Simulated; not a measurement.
# C2Rb2Au, Hartree-Fock: a self-consistent calculation at fixed positions

Program: an electronic-structure code (development build), plane waves with its own PAW datasets. The cell is a known structure type with other elements put in, then strained and with its atoms displaced. It was generated, and needn't be a real material.

## Input

Lengths are in Å, energies in eV and positions fractional. Keys for the starting density, mixing and convergence are left out.

```yaml
crystal:
  lattice:
    - [2.69651, 4.639066, 0.018501]
    - [-2.73451, 4.661005, -0.018476]
    - [0.036499, 1.4e-05, 5.285069]
  atoms:
    - { symbol: C, position: [0.007153, 0.002842, 0.3678] }
    - { symbol: C, position: [0.016661, 0.99393, 0.629029] }
    - { symbol: Rb, position: [0.326843, 0.347961, 0.29214] }
    - { symbol: Rb, position: [0.665277, 0.661434, 0.733265] }
    - { symbol: Au, position: [0.987468, 0.984289, 0.008394] }
kpoints:
  mp_grid: { grid: [3, 2, 2], shift: [0, 0, 0] }
magnetization:
  spin_polarized: false
scf:
  occupations: { method: methfessel_paxton, width: 0.07 }
hamiltonian:
  pseudopotentials: { kind: paw }
  xc: hf
basis:
  ecutwfc: 420
```

## Result

The hybrid ran on the mesh above. Its free energy and density were then corrected to a 4×4×4 mesh, by adding the change that a PBE run showed between the two meshes.

- Free energy: -19961.3405 eV per cell, -3992.2681 eV per atom (its zero depends on the PAW datasets)
- Valence electrons: 45
- k-points at the start of the run: 8
- Spin: not polarised

Electrons near each atom are the smooth valence density's integral over a sphere (radii in Å: C 1.06, Rb 1.40, Au 1.40). The spheres may overlap, only waves up to 11 Å⁻¹ are summed, and the values aren't ionic charges.

| Atom | Electrons |
|---|---|
| C 1 | 4.12 |
| C 2 | 4.03 |
| Rb 3 | 7.48 |
| Rb 4 | 7.48 |
| Au 5 | 18.33 |

Long-wave Fourier components of the smooth valence density, as its integral over the cell times exp(-iG·r), in electrons:

| h k l | d, Å | Re | Im |
|---|---|---|---|
| 0 0 1 | 5.285 | 8.98 | -0.70 |
| 0 1 0 | 4.706 | 15.3 | 1.82 |
| 1 0 0 | 4.673 | 16.0 | 0.60 |
| 1 1 0 | 4.650 | 15.9 | 2.35 |
| 0 1 -1 | 3.535 | 18.8 | 2.51 |
| 1 0 1 | 3.522 | 2.04 | 1.04 |
| 0 1 1 | 3.494 | 2.40 | 1.33 |
| 1 1 1 | 3.491 | 18.9 | 1.10 |
| 1 1 -1 | 3.491 | 1.24 | 2.73 |
| 1 0 -1 | 3.480 | 18.7 | 3.06 |
| 1 -1 0 | 2.715 | 21.8 | -0.17 |
| 1 2 0 | 2.702 | 21.1 | 2.41 |
| 2 1 0 | 2.683 | 20.9 | 2.23 |
| 0 0 2 | 2.642 | 3.67 | -0.09 |

This state isn't known to be the ground state.
